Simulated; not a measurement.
# Pd4Mn4, a composed functional: a self-consistent calculation at fixed positions

Program: an electronic-structure code (development build), plane waves with its own PAW datasets. The cell is strained, with displaced atoms. It was generated, and needn't be a real material.

## Input

Lengths are in Å, energies in eV and positions fractional. Keys for the starting density, mixing and convergence are left out.

```yaml
crystal:
  lattice:
    - [2.675753, 0.041979, -2.674689]
    - [0.056426, 5.342551, -0.027532]
    - [2.714882, 0.014447, 2.713818]
  atoms:
    - { symbol: Pd, position: [0.005477, 0.260809, 0.484728] }
    - { symbol: Pd, position: [0.998884, 0.750287, 0.454514] }
    - { symbol: Pd, position: [0.483486, 0.250416, 0.013358] }
    - { symbol: Pd, position: [0.511611, 0.736129, 0.986105] }
    - { symbol: Mn, position: [0.986619, 0.982508, 0.005513] }
    - { symbol: Mn, position: [0.999421, 0.490838, 0.004493] }
    - { symbol: Mn, position: [0.486259, 0.005377, 0.516317] }
    - { symbol: Mn, position: [0.498599, 0.481157, 0.489186] }
kpoints:
  mp_grid: { grid: [5, 4, 5], shift: [0.5, 0.5, 0.5] }
magnetization:
  spin_polarized: false
scf:
  occupations: { method: gaussian, width: 0.0256 }
  lower_state_search: "off"
hamiltonian:
  pseudopotentials: { kind: paw }
  xc: { exchange: rpbe, correlation: lda }
basis:
  ecutwfc: 420
```

## Result

- Free energy: -43828.7735 eV per cell, -5478.5967 eV per atom (its zero depends on the PAW datasets)
- Energy extrapolated to zero smearing: -43828.7716 eV per cell
- Valence electrons: 132
- k-points at the start of the run: 50
- Spin: not polarised

Electrons near each atom are the smooth valence density's integral over a sphere (radii in Å: Pd 1.40, Mn 1.40). The spheres may overlap, only waves up to 11 Å⁻¹ are summed, and the values aren't ionic charges.

| Atom | Electrons |
|---|---|
| Pd 1 | 18.69 |
| Pd 2 | 18.62 |
| Pd 3 | 18.66 |
| Pd 4 | 18.57 |
| Mn 5 | 16.17 |
| Mn 6 | 16.40 |
| Mn 7 | 16.05 |
| Mn 8 | 16.34 |

Long-wave Fourier components of the smooth valence density, as its integral over the cell times exp(-iG·r), in electrons:

| h k l | d, Å | Re | Im |
|---|---|---|---|
| 0 1 0 | 5.341 | -2.39 | -1.35 |
| 0 0 1 | 3.839 | 0.60 | -5.44 |
| 1 0 0 | 3.783 | 0.09 | -0.88 |
| 0 1 1 | 3.128 | -0.21 | 4.33 |
| 1 1 0 | 3.120 | -2.59 | 2.23 |
| 0 1 -1 | 3.106 | -0.53 | 0.81 |
| 1 -1 0 | 3.055 | 2.88 | -2.24 |
| 1 0 1 | 2.695 | -2.92 | -3.27 |
| 1 0 -1 | 2.694 | -2.78 | 6.80 |
| 0 2 0 | 2.671 | -3.57 | 4.59 |
| 1 1 1 | 2.427 | 3.65 | -0.63 |
| 1 1 -1 | 2.416 | -3.53 | 2.13 |
| 1 -1 -1 | 2.395 | 6.00 | 3.41 |
| 1 -1 1 | 2.386 | -0.62 | 0.39 |

This state isn't known to be the ground state.
